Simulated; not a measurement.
# HNa, r2SCAN: a self-consistent calculation at fixed positions

Program: an electronic-structure code (development build), plane waves with its own PAW datasets. The system is an isolated atom, molecule or cluster in a periodic box.

## Input

Lengths are in Å, energies in eV and positions fractional. Keys for the starting density, mixing and convergence are left out.

```yaml
crystal:
  lattice:
    - [11.969329, 0.0, 0.0]
    - [0.0, 11.969329, 0.0]
    - [0.0, 0.0, 11.969329]
  atoms:
    - { symbol: H, position: [0.5, 0.5, 0.426171515], spin: 2.0 }
    - { symbol: Na, position: [0.5, 0.5, 0.573828485] }
kpoints:
  mp_grid: { grid: [1, 1, 1], shift: [0.0, 0.0, 0.0] }
magnetization:
  spin_polarized: true
scf:
  occupations: { method: cold, width: 0.1236 }
hamiltonian:
  pseudopotentials: { kind: paw }
  xc: r2scan
basis:
  ecutwfc: 500
```

## Result

- Free energy: -1503.0053 eV per cell, -751.5027 eV per atom (its zero depends on the PAW datasets)
- Energy extrapolated to zero smearing: -1503.0053 eV per cell
- Valence electrons: 10
- k-points at the start of the run: 1
- Spin: collinear, with every site's spin moment under 0.01 μB

Electrons near each atom are the smooth valence density's integral over a sphere (radii in Å: H 0.66, Na 1.40). The spheres may overlap, only waves up to 11 Å⁻¹ are summed, and the values aren't ionic charges.

| Atom | Electrons |
|---|---|
| H 1 | 0.60 |
| Na 2 | 8.30 |

Long-wave Fourier components of the smooth valence density, as its integral over the cell times exp(-iG·r), in electrons:

| h k l | d, Å | Re | Im |
|---|---|---|---|
| 0 0 1 | 11.969 | -8.78 | 2.91 |
| 0 1 0 | 11.969 | -9.75 | 0.00 |
| 1 0 0 | 11.969 | -9.75 | 0.00 |
| 0 1 1 | 8.464 | 8.57 | -2.90 |
| 0 1 -1 | 8.464 | 8.57 | 2.90 |
| 1 0 1 | 8.464 | 8.57 | -2.90 |
| 1 0 -1 | 8.464 | 8.57 | 2.90 |
| 1 1 0 | 8.464 | 9.53 | 0.00 |
| 1 -1 0 | 8.464 | 9.53 | 0.00 |
| 1 1 1 | 6.910 | -8.38 | 2.89 |
| 1 1 -1 | 6.910 | -8.38 | -2.89 |
| 1 -1 1 | 6.910 | -8.38 | 2.89 |
| 1 -1 -1 | 6.910 | -8.38 | -2.89 |
| 0 0 2 | 5.985 | 5.62 | -5.12 |

This state isn't known to be the ground state.
